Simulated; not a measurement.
# MnBi2Te4, r2SCAN: a self-consistent calculation at fixed positions

Program: an electronic-structure code (development build), plane waves with its own PAW datasets. The cell matches entry 7210230 of the Crystallography Open Database, at 1.033 times its volume per atom.

## Input

Lengths are in Å, energies in eV and positions fractional. Keys for the starting density, mixing and convergence are left out.

```yaml
crystal:
  lattice:
    - [2.190423, 3.79392, 0.0]
    - [-2.190423, 3.79392, 0.0]
    - [0.0, -2.52928, 13.785124]
  atoms:
    - { symbol: Mn, position: [0.0, 0.0, 0.0] }
    - { symbol: Bi, position: [0.4249, 0.4249, 0.2747] }
    - { symbol: Bi, position: [0.5751, 0.5751, 0.7253] }
    - { symbol: Te, position: [0.1333, 0.1333, 0.3999] }
    - { symbol: Te, position: [0.8667, 0.8667, 0.6001] }
    - { symbol: Te, position: [0.2944, 0.2944, 0.8832] }
    - { symbol: Te, position: [0.7056, 0.7056, 0.1168] }
kpoints:
  mp_grid: { grid: [5, 5, 2], shift: [0.5, 0.5, 0.5] }
magnetization:
  spin_polarized: false
scf:
  occupations: { method: fermi_dirac }
  lower_state_search: "off"
hamiltonian:
  pseudopotentials: { kind: paw }
  xc: r2scan
basis:
  ecutwfc: 500
```

## Result

- Free energy: -56704.0099 eV per cell, -8100.5728 eV per atom (its zero depends on the PAW datasets)
- Energy extrapolated to zero smearing: -56703.8878 eV per cell
- Valence electrons: 109
- k-points at the start of the run: 15
- Spin: not polarised

Electrons near each atom are the smooth valence density's integral over a sphere (radii in Å: Mn 1.40, Bi 1.40, Te 1.40). The spheres may overlap, only waves up to 11 Å⁻¹ are summed, and the values aren't ionic charges.

| Atom | Electrons |
|---|---|
| Mn 1 | 13.88 |
| Bi 2 | 12.64 |
| Bi 3 | 12.64 |
| Te 4 | 14.05 |
| Te 5 | 14.05 |
| Te 6 | 14.06 |
| Te 7 | 14.06 |

Long-wave Fourier components of the smooth valence density, as its integral over the cell times exp(-iG·r), in electrons:

| h k l | d, Å | Re | Im |
|---|---|---|---|
| 0 0 1 | 13.785 | 8.21 | 0.00 |
| 0 0 2 | 6.893 | 0.93 | 0.00 |
| 0 0 3 | 4.595 | 15.4 | 0.00 |
| 0 1 0 | 3.778 | 3.30 | 0.00 |
| 1 0 0 | 3.778 | 3.30 | 0.00 |
| 1 1 -1 | 3.778 | 3.30 | 0.00 |
| 0 1 -1 | 3.732 | 1.71 | 0.00 |
| 1 0 -1 | 3.732 | 1.71 | 0.00 |
| 1 1 0 | 3.732 | 1.71 | 0.00 |
| 0 1 1 | 3.562 | -5.94 | 0.00 |
| 1 0 1 | 3.562 | -5.94 | 0.00 |
| 1 1 -2 | 3.562 | -5.94 | 0.00 |
| 0 1 -2 | 3.448 | -7.33 | 0.00 |
| 1 0 -2 | 3.448 | -7.33 | 0.00 |

This state isn't known to be the ground state.
